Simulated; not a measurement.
# CrF6Rb2O, a composed functional +U: a self-consistent calculation at fixed positions

Program: an electronic-structure code (development build), plane waves with its own PAW datasets. The cell is a known structure type with other elements put in, at an estimated volume. It was generated, and needn't be a real material.

## Input

Lengths are in Å, energies in eV and positions fractional. Keys for the starting density, mixing and convergence are left out.

```yaml
crystal:
  lattice:
    - [0.0, 4.1421699, 4.1421699]
    - [4.1421699, 0.0, 4.1421699]
    - [4.1421699, 4.1421699, 0.0]
  atoms:
    - { symbol: Cr, position: [0.0, 0.0, 0.0] }
    - { symbol: F, position: [0.7707, 0.2293, 0.2293] }
    - { symbol: F, position: [0.2293, 0.7707, 0.2293] }
    - { symbol: F, position: [0.2293, 0.7707, 0.7707] }
    - { symbol: F, position: [0.7707, 0.2293, 0.7707] }
    - { symbol: F, position: [0.2293, 0.2293, 0.7707] }
    - { symbol: F, position: [0.7707, 0.7707, 0.2293] }
    - { symbol: Rb, position: [0.25, 0.25, 0.25] }
    - { symbol: Rb, position: [0.75, 0.75, 0.75] }
    - { symbol: O, position: [0.5, 0.5, 0.5] }
kpoints:
  mp_grid: { grid: [4, 4, 4], shift: [0.0, 0.0, 0.0] }
magnetization:
  spin_polarized: false
scf:
  occupations: { method: cold, width: 0.057 }
  lower_state_search: "off"
hamiltonian:
  pseudopotentials: { kind: paw }
  xc:
    exchange: { pbe: { weight: 1.0, kappa: 0.718, mu: 0.2573 } }
    correlation: lyp
  hubbard:
    projectors: all-electron-ortho-atomic
    sites: [{ species: Cr, l: d, u_eff: 1.91 }]
basis:
  ecutwfc: 420
```

## Result

- Free energy: -15402.7965 eV per cell, -1540.2796 eV per atom (its zero depends on the PAW datasets)
- Energy extrapolated to zero smearing: -15402.7969 eV per cell
- Valence electrons: 80
- k-points at the start of the run: 8
- Spin: not polarised

Electrons near each atom are the smooth valence density's integral over a sphere (radii in Å: Cr 1.40, F 0.96, Rb 1.40, O 0.95). The spheres may overlap, only waves up to 11 Å⁻¹ are summed, and the values aren't ionic charges.

| Atom | Electrons |
|---|---|
| Cr 1 | 14.38 |
| F 2 | 6.66 |
| F 3 | 6.66 |
| F 4 | 6.66 |
| F 5 | 6.66 |
| F 6 | 6.66 |
| F 7 | 6.66 |
| Rb 8 | 7.47 |
| Rb 9 | 7.47 |
| O 10 | 5.15 |

Eigenvalues of the Hubbard occupation matrices (for one spin):

- Cr 1 3d: 0.36 0.36 0.46 0.46 0.46

Long-wave Fourier components of the smooth valence density, as its integral over the cell times exp(-iG·r), in electrons:

| h k l | d, Å | Re | Im |
|---|---|---|---|
| 0 0 1 | 4.783 | 11.0 | 0.00 |
| 0 1 0 | 4.783 | 11.0 | 0.00 |
| 1 0 0 | 4.783 | 11.0 | 0.00 |
| 1 1 1 | 4.783 | 11.0 | 0.00 |
| 0 1 1 | 4.142 | 17.1 | 0.00 |
| 1 0 1 | 4.142 | 17.1 | 0.00 |
| 1 1 0 | 4.142 | 17.1 | 0.00 |
| 0 1 -1 | 2.929 | 11.2 | 0.00 |
| 1 0 -1 | 2.929 | 11.2 | 0.00 |
| 1 1 2 | 2.929 | 11.2 | 0.00 |
| 1 2 1 | 2.929 | 11.2 | 0.00 |
| 1 -1 0 | 2.929 | 11.2 | 0.00 |
| 2 1 1 | 2.929 | 11.2 | 0.00 |
| 0 1 2 | 2.498 | 3.16 | 0.00 |

A later search on this cell and these settings reached a state 6.9 meV per atom lower, so the state above isn't the ground state.
